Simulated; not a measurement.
# Ba2Hg2Ge2S8, PBE: a self-consistent calculation at fixed positions

Program: an electronic-structure code (development build), plane waves with its own PAW datasets. The cell is a known structure type with other elements put in, then strained and with its atoms displaced. It was generated, and needn't be a real material.

## Input

Lengths are in Å, energies in eV and positions fractional. Keys for the starting density, mixing and convergence are left out.

```yaml
crystal:
  lattice:
    - [-11.267366, 0.273135, -0.407295]
    - [0.254826, -5.203311, 3.180197]
    - [-0.012921, 5.270178, 3.290561]
  atoms:
    - { symbol: Ba, position: [0.004074, 0.998529, 0.971742] }
    - { symbol: Ba, position: [0.5172, 0.960897, 0.013128] }
    - { symbol: Hg, position: [0.736582, 0.624822, 0.282438] }
    - { symbol: Hg, position: [0.250959, 0.269063, 0.62215] }
    - { symbol: Ge, position: [0.741035, 0.276619, 0.724142] }
    - { symbol: Ge, position: [0.236669, 0.685393, 0.252046] }
    - { symbol: S, position: [0.430294, 0.953327, 0.487407] }
    - { symbol: S, position: [0.59447, 0.434692, 0.934854] }
    - { symbol: S, position: [0.085461, 0.919433, 0.4261] }
    - { symbol: S, position: [0.901537, 0.459058, 0.925647] }
    - { symbol: S, position: [0.752338, 0.892651, 0.687813] }
    - { symbol: S, position: [0.252613, 0.681851, 0.869606] }
    - { symbol: S, position: [0.742741, 0.175921, 0.30888] }
    - { symbol: S, position: [0.251765, 0.277023, 0.164784] }
kpoints:
  mp_grid: { grid: [2, 4, 3], shift: [0.0, 0.5, 0.5] }
magnetization:
  spin_polarized: false
scf:
  occupations: { method: fermi_dirac }
  lower_state_search: "off"
hamiltonian:
  pseudopotentials: { kind: paw }
  xc: pbe
basis:
  ecutwfc: 420
```

## Result

- Free energy: -55343.1489 eV per cell, -3953.0821 eV per atom (its zero depends on the PAW datasets)
- Energy extrapolated to zero smearing: -55343.1485 eV per cell
- Valence electrons: 136
- k-points at the start of the run: 12
- Spin: not polarised

Electrons near each atom are the smooth valence density's integral over a sphere (radii in Å: Ba 1.40, Hg 1.40, Ge 1.40, S 1.32). The spheres may overlap, only waves up to 11 Å⁻¹ are summed, and the values aren't ionic charges.

| Atom | Electrons |
|---|---|
| Ba 1 | 7.33 |
| Ba 2 | 7.35 |
| Hg 3 | 18.67 |
| Hg 4 | 18.63 |
| Ge 5 | 13.46 |
| Ge 6 | 12.91 |
| S 7 | 5.16 |
| S 8 | 5.49 |
| S 9 | 5.32 |
| S 10 | 5.42 |
| S 11 | 5.47 |
| S 12 | 5.40 |
| S 13 | 5.28 |
| S 14 | 5.25 |

Long-wave Fourier components of the smooth valence density, as its integral over the cell times exp(-iG·r), in electrons:

| h k l | d, Å | Re | Im |
|---|---|---|---|
| 1 0 0 | 11.233 | -2.03 | 1.87 |
| 2 0 0 | 5.617 | -55.0 | -8.27 |
| 0 0 1 | 5.553 | -2.49 | -3.54 |
| 0 1 0 | 5.437 | -4.55 | -5.10 |
| 0 1 -1 | 5.231 | -37.4 | -0.54 |
| 1 -1 0 | 5.074 | 1.85 | -7.66 |
| 1 0 -1 | 5.053 | 0.42 | 6.90 |
| 1 0 1 | 4.907 | 1.37 | 7.52 |
| 1 -1 1 | 4.837 | -18.1 | 0.62 |
| 1 1 0 | 4.732 | -1.41 | -6.23 |
| 1 1 -1 | 4.652 | 19.5 | -1.98 |
| 2 -1 0 | 4.093 | 25.3 | -8.05 |
| 2 0 -1 | 4.024 | 27.8 | -5.89 |
| 2 -1 1 | 3.929 | 34.3 | 1.57 |

This state isn't known to be the ground state.
